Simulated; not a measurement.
# RuSr2W6, PBEsol: a self-consistent calculation at fixed positions

Program: an electronic-structure code (development build), plane waves with its own PAW datasets. The cell is disordered. It was generated, and needn't be a real material.

## Input

Lengths are in Å, energies in eV and positions fractional. Keys for the starting density, mixing and convergence are left out.

```yaml
crystal:
  lattice:
    - [4.674799, 0.404881, -0.255188]
    - [-0.026685, 6.612219, 0.111007]
    - [-0.232505, 1.305975, 5.578436]
  atoms:
    - { symbol: Ru, position: [0.959522, 0.486411, 0.122399] }
    - { symbol: Sr, position: [0.125294, 0.801392, 0.369223] }
    - { symbol: Sr, position: [0.437127, 0.710626, 0.971022] }
    - { symbol: W, position: [0.663542, 0.562028, 0.460167] }
    - { symbol: W, position: [0.788062, 0.102195, 0.962545] }
    - { symbol: W, position: [0.627268, 0.93622, 0.548651] }
    - { symbol: W, position: [0.464933, 0.292439, 0.237141] }
    - { symbol: W, position: [0.038688, 0.182748, 0.498831] }
    - { symbol: W, position: [0.326867, 0.373847, 0.771165] }
kpoints:
  mp_grid: { grid: [4, 3, 3], shift: [0.0, 0.0, 0.5] }
magnetization:
  spin_polarized: false
scf:
  occupations: { method: fermi_dirac }
  lower_state_search: "off"
hamiltonian:
  pseudopotentials: { kind: paw }
  xc: pbesol
basis:
  ecutwfc: 420
```

## Result

- Free energy: -74326.2709 eV per cell, -8258.4745 eV per atom (its zero depends on the PAW datasets)
- Energy extrapolated to zero smearing: -74326.1050 eV per cell
- Valence electrons: 120
- k-points at the start of the run: 19
- Spin: not polarised

Electrons near each atom are the smooth valence density's integral over a sphere (radii in Å: Ru 1.40, Sr 1.40, W 1.40). The spheres may overlap, only waves up to 11 Å⁻¹ are summed, and the values aren't ionic charges.

| Atom | Electrons |
|---|---|
| Ru 1 | 15.42 |
| Sr 2 | 8.65 |
| Sr 3 | 8.59 |
| W 4 | 12.74 |
| W 5 | 12.24 |
| W 6 | 12.67 |
| W 7 | 12.84 |
| W 8 | 12.67 |
| W 9 | 12.57 |

Long-wave Fourier components of the smooth valence density, as its integral over the cell times exp(-iG·r), in electrons:

| h k l | d, Å | Re | Im |
|---|---|---|---|
| 0 1 0 | 6.379 | -10.7 | -14.5 |
| 0 0 1 | 5.534 | -7.75 | -10.6 |
| 0 1 1 | 4.824 | -8.34 | 4.98 |
| 1 0 0 | 4.662 | -4.45 | 8.26 |
| 1 1 0 | 3.962 | -2.74 | 3.44 |
| 1 0 -1 | 3.748 | -0.89 | 5.78 |
| 0 1 -1 | 3.740 | -9.56 | -13.0 |
| 1 -1 0 | 3.592 | 4.08 | 11.3 |
| 1 0 1 | 3.407 | 5.43 | -8.33 |
| 1 -1 -1 | 3.364 | 3.31 | -4.54 |
| 1 1 1 | 3.341 | -0.74 | 11.6 |
| 0 2 0 | 3.190 | 2.82 | 0.95 |
| 0 2 1 | 3.125 | 0.42 | -0.69 |
| 1 1 -1 | 3.114 | 6.33 | 10.4 |

This state isn't known to be the ground state.
